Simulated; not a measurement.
# Ca2Be2As2, r2SCANh: a self-consistent calculation at fixed positions

Program: an electronic-structure code (development build), plane waves with its own PAW datasets. The cell is a known structure type with other elements put in, then strained and with its atoms displaced. It was generated, and needn't be a real material.

## Input

Lengths are in Å, energies in eV and positions fractional. Keys for the starting density, mixing and convergence are left out.

```yaml
crystal:
  lattice:
    - [3.818239, 0.020088, 0.014457]
    - [-1.891723, 3.360581, -0.063065]
    - [0.033865, -0.151024, 9.111431]
  atoms:
    - { symbol: Ca, position: [0.98573, 0.050549, 0.000336] }
    - { symbol: Ca, position: [0.997263, 0.01062, 0.510436] }
    - { symbol: Be, position: [0.277812, 0.689542, 0.752814] }
    - { symbol: Be, position: [0.611509, 0.306119, 0.240522] }
    - { symbol: As, position: [0.391122, 0.682153, 0.256397] }
    - { symbol: As, position: [0.707606, 0.321132, 0.779762] }
kpoints:
  mp_grid: { grid: [4, 4, 1], shift: [0, 0, 0] }
magnetization:
  spin_polarized: false
scf:
  occupations: { method: fermi_dirac }
hamiltonian:
  pseudopotentials: { kind: paw }
  xc: r2scanh
basis:
  ecutwfc: 500
```

## Result

The hybrid ran on the mesh above. Its free energy and density were then corrected to a 5×5×2 mesh, by adding the change that an r2SCAN run showed between the two meshes.

- Free energy: -13561.5059 eV per cell, -2260.2510 eV per atom (its zero depends on the PAW datasets)
- Valence electrons: 54
- k-points at the start of the run: 10
- Spin: not polarised

Electrons near each atom are the smooth valence density's integral over a sphere (radii in Å: Ca 1.40, Be 1.31, As 1.40). The spheres may overlap, only waves up to 11 Å⁻¹ are summed, and the values aren't ionic charges.

| Atom | Electrons |
|---|---|
| Ca 1 | 8.49 |
| Ca 2 | 8.40 |
| Be 3 | 2.24 |
| Be 4 | 2.21 |
| As 5 | 14.37 |
| As 6 | 14.42 |

Long-wave Fourier components of the smooth valence density, as its integral over the cell times exp(-iG·r), in electrons:

| h k l | d, Å | Re | Im |
|---|---|---|---|
| 0 0 1 | 9.107 | 2.25 | 0.35 |
| 0 0 2 | 4.554 | -11.6 | 4.41 |
| 0 1 0 | 3.369 | 2.07 | -2.22 |
| 1 0 0 | 3.337 | 0.14 | 4.02 |
| 1 -1 0 | 3.307 | -0.28 | 6.00 |
| 0 1 -1 | 3.195 | -18.6 | -3.96 |
| 1 0 -1 | 3.143 | 15.2 | -3.50 |
| 1 -1 1 | 3.131 | 14.0 | -5.04 |
| 0 1 1 | 3.126 | 16.6 | -3.45 |
| 1 0 1 | 3.124 | -15.6 | 8.79 |
| 1 -1 -1 | 3.086 | -17.4 | 5.06 |
| 0 0 3 | 3.036 | -4.17 | 2.58 |
| 0 1 -2 | 2.752 | 15.8 | -0.11 |
| 1 -1 2 | 2.705 | 20.7 | -4.18 |

This state isn't known to be the ground state.
